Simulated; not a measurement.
# Y5Si10, r2SCAN: a self-consistent calculation at fixed positions

Program: an electronic-structure code (development build), plane waves with its own PAW datasets. The cell is a slab in vacuum. It was generated, and needn't be a real material.

## Input

Lengths are in Å, energies in eV and positions fractional. Keys for the starting density, mixing and convergence are left out.

```yaml
crystal:
  lattice:
    - [3.949586, 0.0, 0.0]
    - [0.21586, 4.230274, 0.0]
    - [0.0, 0.0, 28.446419]
  atoms:
    - { symbol: "Y", position: [0.554235, 0.986704, 0.095142] }
    - { symbol: "Y", position: [0.072563, 0.985774, 0.217102] }
    - { symbol: "Y", position: [0.559382, 0.973286, 0.331015] }
    - { symbol: "Y", position: [0.039173, 0.96001, 0.448008] }
    - { symbol: "Y", position: [0.540099, 0.956261, 0.566208] }
    - { symbol: Si, position: [0.584956, 0.496658, 0.019236] }
    - { symbol: Si, position: [0.091379, 0.488617, 0.136384] }
    - { symbol: Si, position: [0.570252, 0.490669, 0.254854] }
    - { symbol: Si, position: [0.058175, 0.45757, 0.373716] }
    - { symbol: Si, position: [0.549708, 0.455147, 0.488281] }
    - { symbol: Si, position: [0.072561, 0.487532, 0.057337] }
    - { symbol: Si, position: [0.585692, 0.480222, 0.174015] }
    - { symbol: Si, position: [0.060574, 0.473282, 0.29221] }
    - { symbol: Si, position: [0.567676, 0.471462, 0.412597] }
    - { symbol: Si, position: [0.047975, 0.474812, 0.52737] }
kpoints:
  mp_grid: { grid: [5, 4, 1], shift: [0.0, 0.0, 0.0] }
magnetization:
  spin_polarized: false
scf:
  occupations: { method: fermi_dirac }
  lower_state_search: "off"
hamiltonian:
  pseudopotentials: { kind: paw }
  xc: r2scan
basis:
  ecutwfc: 500
```

## Result

- Free energy: -25694.0908 eV per cell, -1712.9394 eV per atom (its zero depends on the PAW datasets)
- Energy extrapolated to zero smearing: -25693.9641 eV per cell
- Valence electrons: 95
- k-points at the start of the run: 11
- Spin: not polarised

Electrons near each atom are the smooth valence density's integral over a sphere (radii in Å: Y 1.40, Si 1.40). The spheres may overlap, only waves up to 11 Å⁻¹ are summed, and the values aren't ionic charges.

| Atom | Electrons |
|---|---|
| Y 1 | 8.89 |
| Y 2 | 8.92 |
| Y 3 | 8.90 |
| Y 4 | 8.93 |
| Y 5 | 8.77 |
| Si 6 | 3.37 |
| Si 7 | 3.83 |
| Si 8 | 3.84 |
| Si 9 | 3.79 |
| Si 10 | 3.88 |
| Si 11 | 3.71 |
| Si 12 | 3.79 |
| Si 13 | 3.83 |
| Si 14 | 3.91 |
| Si 15 | 3.57 |

Long-wave Fourier components of the smooth valence density, as its integral over the cell times exp(-iG·r), in electrons:

| h k l | d, Å | Re | Im |
|---|---|---|---|
| 0 0 1 | 28.446 | -17.4 | -46.0 |
| 0 0 2 | 14.223 | 9.93 | -7.99 |
| 0 0 3 | 9.482 | -9.20 | -4.78 |
| 0 0 4 | 7.112 | 1.39 | -10.6 |
| 0 0 5 | 5.689 | -2.07 | -0.60 |
| 0 0 6 | 4.741 | -8.33 | -4.01 |
| 0 1 0 | 4.230 | 14.2 | 3.17 |
| 0 1 1 | 4.184 | -6.85 | -7.96 |
| 0 1 -1 | 4.184 | -7.60 | 3.80 |
| 0 0 7 | 4.064 | 0.11 | -1.96 |
| 0 1 2 | 4.055 | 0.16 | -1.97 |
| 0 1 -2 | 4.055 | -1.11 | 4.16 |
| 1 0 0 | 3.945 | -6.29 | 2.06 |
| 1 0 1 | 3.907 | -1.85 | -1.56 |

This state isn't known to be the ground state.
